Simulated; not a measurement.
# As2Mn2Yb, PBE +U: a self-consistent calculation at fixed positions

Program: an electronic-structure code (development build), plane waves with its own PAW datasets. The cell is strained, with displaced atoms. It was generated, and needn't be a real material.

## Input

Lengths are in Å, energies in eV and positions fractional. Keys for the starting density, mixing and convergence are left out.

```yaml
crystal:
  lattice:
    - [2.086273, 3.852013, -0.035946]
    - [-2.007036, 3.806265, -0.065647]
    - [0.048944, -0.096657, 6.912073]
  atoms:
    - { symbol: As, position: [0.332898, 0.308232, 0.268044] }
    - { symbol: As, position: [0.677718, 0.656257, 0.741905] }
    - { symbol: Mn, position: [0.334097, 0.341173, 0.635779], spin: 4.5 }
    - { symbol: Mn, position: [0.638341, 0.683301, 0.368651], spin: -4.5 }
    - { symbol: Yb, position: [0.976082, 0.004083, 0.975724], spin: 1.0 }
kpoints:
  mp_grid: { grid: [5, 5, 3], shift: [0.0, 0.5, 0.0] }
magnetization:
  spin_polarized: true
scf:
  occupations: { method: gaussian, width: 0.0871 }
hamiltonian:
  pseudopotentials: { kind: paw }
  xc: pbe
  hubbard:
    projectors: all-electron-ortho-atomic
    sites: [{ species: Yb, l: f, u_eff: 5.77 }]
basis:
  ecutwfc: 420
```

## Result

- Free energy: -31307.0370 eV per cell, -6261.4074 eV per atom (its zero depends on the PAW datasets)
- Energy extrapolated to zero smearing: -31307.0344 eV per cell
- Valence electrons: 84
- k-points at the start of the run: 38
- Spin: collinear
- Total spin moment of the cell: about 0.0 μB

Electrons near each atom are the smooth valence density's integral over a sphere (radii in Å: As 1.40, Mn 1.40, Yb 1.40). The spheres may overlap, only waves up to 11 Å⁻¹ are summed, and the values aren't ionic charges. The spin moments are the program's own, from other spheres that don't overlap.

| Atom | Electrons | Spin moment, μB |
|---|---|---|
| As 1 | 14.26 | 0.01 |
| As 2 | 14.30 | 0.00 |
| Mn 3 | 14.21 | 3.66 |
| Mn 4 | 14.19 | -3.60 |
| Yb 5 | 22.11 | 0.01 |

Eigenvalues of the Hubbard occupation matrices (spin up; spin down):

- Yb 5 4f: 0.99 0.99 0.99 0.99 1.00 1.00 1.00; 0.99 0.99 0.99 0.99 0.99 1.00 1.00

Long-wave Fourier components of the smooth valence density, as its integral over the cell times exp(-iG·r), in electrons:

| h k l | d, Å | Re | Im |
|---|---|---|---|
| 0 0 1 | 6.910 | 1.00 | 3.67 |
| 1 1 0 | 3.827 | -5.11 | 1.20 |
| 1 0 0 | 3.642 | -5.74 | 1.94 |
| 0 1 0 | 3.577 | -2.90 | -0.79 |
| 0 0 2 | 3.455 | -7.04 | 6.81 |
| 1 1 -1 | 3.388 | 22.2 | -1.84 |
| 1 1 1 | 3.310 | 27.3 | 5.67 |
| 1 0 1 | 3.222 | 20.0 | 7.85 |
| 1 0 -1 | 3.222 | 31.8 | -0.55 |
| 0 1 -1 | 3.210 | 28.9 | 0.22 |
| 0 1 1 | 3.143 | 19.8 | -1.16 |
| 1 1 -2 | 2.600 | 11.6 | -1.52 |
| 1 1 2 | 2.530 | 38.3 | 5.96 |
| 0 1 -2 | 2.518 | 36.3 | -4.71 |

This state isn't known to be the ground state.
